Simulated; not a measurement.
# Pt4Na, r2SCAN with spin-orbit coupling: a self-consistent calculation at fixed positions

Program: an electronic-structure code (development build), plane waves with its own PAW datasets. The cell is a known structure type with other elements put in, at an estimated volume. It was generated, and needn't be a real material.

## Input

Lengths are in Å, energies in eV and positions fractional. Keys for the starting density, mixing and convergence are left out.

```yaml
crystal:
  lattice:
    - [0.0, 4.127359, 0.0]
    - [4.127359, 0.0, 0.0]
    - [2.06368, 2.06368, -5.468287]
  atoms:
    - { symbol: Pt, position: [0.381, 0.381, 0.238] }
    - { symbol: Pt, position: [0.619, 0.619, 0.762] }
    - { symbol: Na, position: [0.0, 0.0, 0.0] }
    - { symbol: Pt, position: [0.75, 0.25, 0.5] }
    - { symbol: Pt, position: [0.25, 0.75, 0.5] }
kpoints:
  mp_grid: { grid: [5, 5, 4], shift: [0.5, 0.5, 0.5] }
magnetization:
  noncollinear: true
  spin_orbit: true
scf:
  occupations: { method: fermi_dirac }
hamiltonian:
  pseudopotentials: { kind: paw_fr }
  xc: r2scan
basis:
  ecutwfc: 500
```

## Result

- Free energy: -51534.9490 eV per cell, -10306.9898 eV per atom (its zero depends on the PAW datasets)
- Energy extrapolated to zero smearing: -51534.8523 eV per cell
- Valence electrons: 81
- k-points at the start of the run: 30
- Spin: spinor wavefunctions, with every site's spin moment under 0.01 μB

Electrons near each atom are the smooth valence density's integral over a sphere (radii in Å: Pt 1.40, Na 1.40). The spheres may overlap, only waves up to 11 Å⁻¹ are summed, and the values aren't ionic charges.

| Atom | Electrons |
|---|---|
| Pt 1 | 17.21 |
| Pt 2 | 17.21 |
| Na 3 | 8.28 |
| Pt 4 | 17.18 |
| Pt 5 | 17.18 |

Long-wave Fourier components of the smooth valence density, as its integral over the cell times exp(-iG·r), in electrons:

| h k l | d, Å | Re | Im |
|---|---|---|---|
| 0 0 1 | 5.468 | -20.3 | 0.00 |
| 0 1 0 | 3.861 | -11.9 | 0.00 |
| 0 1 1 | 3.861 | -11.9 | 0.00 |
| 1 0 0 | 3.861 | -11.9 | 0.00 |
| 1 0 1 | 3.861 | -11.9 | 0.00 |
| 1 -1 0 | 2.918 | 6.51 | 0.00 |
| 1 1 1 | 2.918 | 6.51 | 0.00 |
| 0 0 2 | 2.734 | 6.54 | 0.00 |
| 0 1 2 | 2.732 | 18.7 | 0.00 |
| 0 1 -1 | 2.732 | 18.7 | 0.00 |
| 1 0 2 | 2.732 | 18.7 | 0.00 |
| 1 0 -1 | 2.732 | 18.7 | 0.00 |
| 1 1 0 | 2.575 | 26.0 | 0.00 |
| 1 1 2 | 2.575 | 26.0 | 0.00 |

This state isn't known to be the ground state.
